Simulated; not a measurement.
# O2Y2I2, a composed functional: a self-consistent calculation at fixed positions

Program: an electronic-structure code (development build), plane waves with its own PAW datasets. The cell is a known structure type with other elements put in, then strained and with its atoms displaced. It was generated, and needn't be a real material.

## Input

Lengths are in Å, energies in eV and positions fractional. Keys for the starting density, mixing and convergence are left out.

```yaml
crystal:
  lattice:
    - [4.092952, -0.152011, -0.049334]
    - [-0.152011, 4.155398, 0.06153]
    - [-0.111955, 0.13963, 9.557932]
  atoms:
    - { symbol: O, position: [0.965715, 0.991593, 0.988342] }
    - { symbol: O, position: [0.451015, 0.484237, 0.008497] }
    - { symbol: "Y", position: [0.998127, 0.455633, 0.121848] }
    - { symbol: "Y", position: [0.501639, 0.956691, 0.862066] }
    - { symbol: I, position: [0.990938, 0.521532, 0.654732] }
    - { symbol: I, position: [0.550376, 0.949909, 0.330221] }
kpoints:
  mp_grid: { grid: [5, 4, 2], shift: [0.0, 0.5, 0.0] }
magnetization:
  spin_polarized: false
scf:
  occupations: { method: gaussian, width: 0.0278 }
  lower_state_search: "off"
hamiltonian:
  pseudopotentials: { kind: paw }
  xc: { exchange: { b88: 0.6, rpw86: 0.4 }, correlation: lyp }
basis:
  ecutwfc: 420
```

## Result

- Free energy: -23981.6831 eV per cell, -3996.9472 eV per atom (its zero depends on the PAW datasets)
- Energy extrapolated to zero smearing: -23981.6831 eV per cell
- Valence electrons: 68
- k-points at the start of the run: 20
- Spin: not polarised

Electrons near each atom are the smooth valence density's integral over a sphere (radii in Å: O 0.95, Y 1.40, I 1.40). The spheres may overlap, only waves up to 11 Å⁻¹ are summed, and the values aren't ionic charges.

| Atom | Electrons |
|---|---|
| O 1 | 5.66 |
| O 2 | 5.67 |
| Y 3 | 8.77 |
| Y 4 | 8.71 |
| I 5 | 15.12 |
| I 6 | 15.13 |

Long-wave Fourier components of the smooth valence density, as the integral over the cell of the density times exp(-iG·r), in electrons:

| h k l | d, Å | Re | Im |
|---|---|---|---|
| 0 0 1 | 9.553 | 8.56 | -0.02 |
| 0 0 2 | 4.777 | -2.06 | -1.02 |
| 0 1 0 | 4.146 | -0.47 | 5.39 |
| 1 0 0 | 4.084 | 0.73 | 4.35 |
| 0 1 1 | 3.843 | 0.04 | -13.5 |
| 1 0 -1 | 3.786 | -3.25 | -13.9 |
| 0 1 -1 | 3.764 | 1.43 | 7.15 |
| 1 0 1 | 3.725 | 1.94 | 8.70 |
| 0 0 3 | 3.184 | 21.9 | 1.96 |
| 0 1 2 | 3.175 | -7.14 | 27.3 |
| 1 0 -2 | 3.139 | 5.15 | 25.5 |
| 0 1 -2 | 3.088 | 1.85 | -32.2 |
| 1 0 2 | 3.071 | 0.18 | -29.8 |
| 1 -1 0 | 3.022 | -19.2 | 8.65 |

This state isn't known to be the ground state.
